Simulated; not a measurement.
# IrLiIn2, r2SCAN: a self-consistent calculation at fixed positions

Program: an electronic-structure code (development build), plane waves with its own PAW datasets. The cell is strained, with displaced atoms. It was generated, and needn't be a real material.

## Input

Lengths are in Å, energies in eV and positions fractional. Keys for the starting density, mixing and convergence are left out.

```yaml
crystal:
  lattice:
    - [-0.042827, 3.274191, 3.206506]
    - [3.173734, 0.007923, 3.155756]
    - [3.184013, 3.233721, -0.002357]
  atoms:
    - { symbol: Ir, position: [0.002145, 0.989837, 0.995739] }
    - { symbol: Li, position: [0.513513, 0.502001, 0.492535] }
    - { symbol: In, position: [0.248823, 0.19652, 0.293024] }
    - { symbol: In, position: [0.748685, 0.745287, 0.718331] }
kpoints:
  mp_grid: { grid: [5, 5, 5], shift: [0.0, 0.0, 0.0] }
magnetization:
  spin_polarized: false
scf:
  occupations: { method: fermi_dirac }
  lower_state_search: "off"
hamiltonian:
  pseudopotentials: { kind: paw }
  xc: r2scan
basis:
  ecutwfc: 500
```

## Result

- Free energy: -23378.7747 eV per cell, -5844.6937 eV per atom (its zero depends on the PAW datasets)
- Energy extrapolated to zero smearing: -23378.7489 eV per cell
- Valence electrons: 46
- k-points at the start of the run: 63
- Spin: not polarised

Electrons near each atom are the smooth valence density's integral over a sphere (radii in Å: Ir 1.40, Li 1.40, In 1.40). The spheres may overlap, only waves up to 11 Å⁻¹ are summed, and the values aren't ionic charges.

| Atom | Electrons |
|---|---|
| Ir 1 | 16.11 |
| Li 2 | 2.92 |
| In 3 | 11.67 |
| In 4 | 11.65 |

Long-wave Fourier components of the smooth valence density, as its integral over the cell times exp(-iG·r), in electrons:

| h k l | d, Å | Re | Im |
|---|---|---|---|
| 1 0 0 | 3.759 | 10.0 | 0.02 |
| 0 0 1 | 3.697 | 5.76 | 0.38 |
| 1 1 1 | 3.692 | 11.3 | 1.26 |
| 0 1 0 | 3.680 | 12.5 | 1.28 |
| 1 0 1 | 3.250 | -2.97 | 0.51 |
| 0 1 1 | 3.200 | -3.22 | -1.32 |
| 1 1 0 | 3.182 | -2.94 | -2.66 |
| 1 -1 0 | 2.291 | 19.7 | -2.62 |
| 2 1 1 | 2.291 | 19.8 | 2.07 |
| 1 0 -1 | 2.275 | 19.5 | -0.02 |
| 1 1 2 | 2.269 | 19.1 | 1.99 |
| 0 1 -1 | 2.257 | 18.5 | 2.40 |
| 1 2 1 | 2.238 | 18.7 | 4.52 |
| 2 0 1 | 1.970 | 6.21 | 0.14 |

This state isn't known to be the ground state.
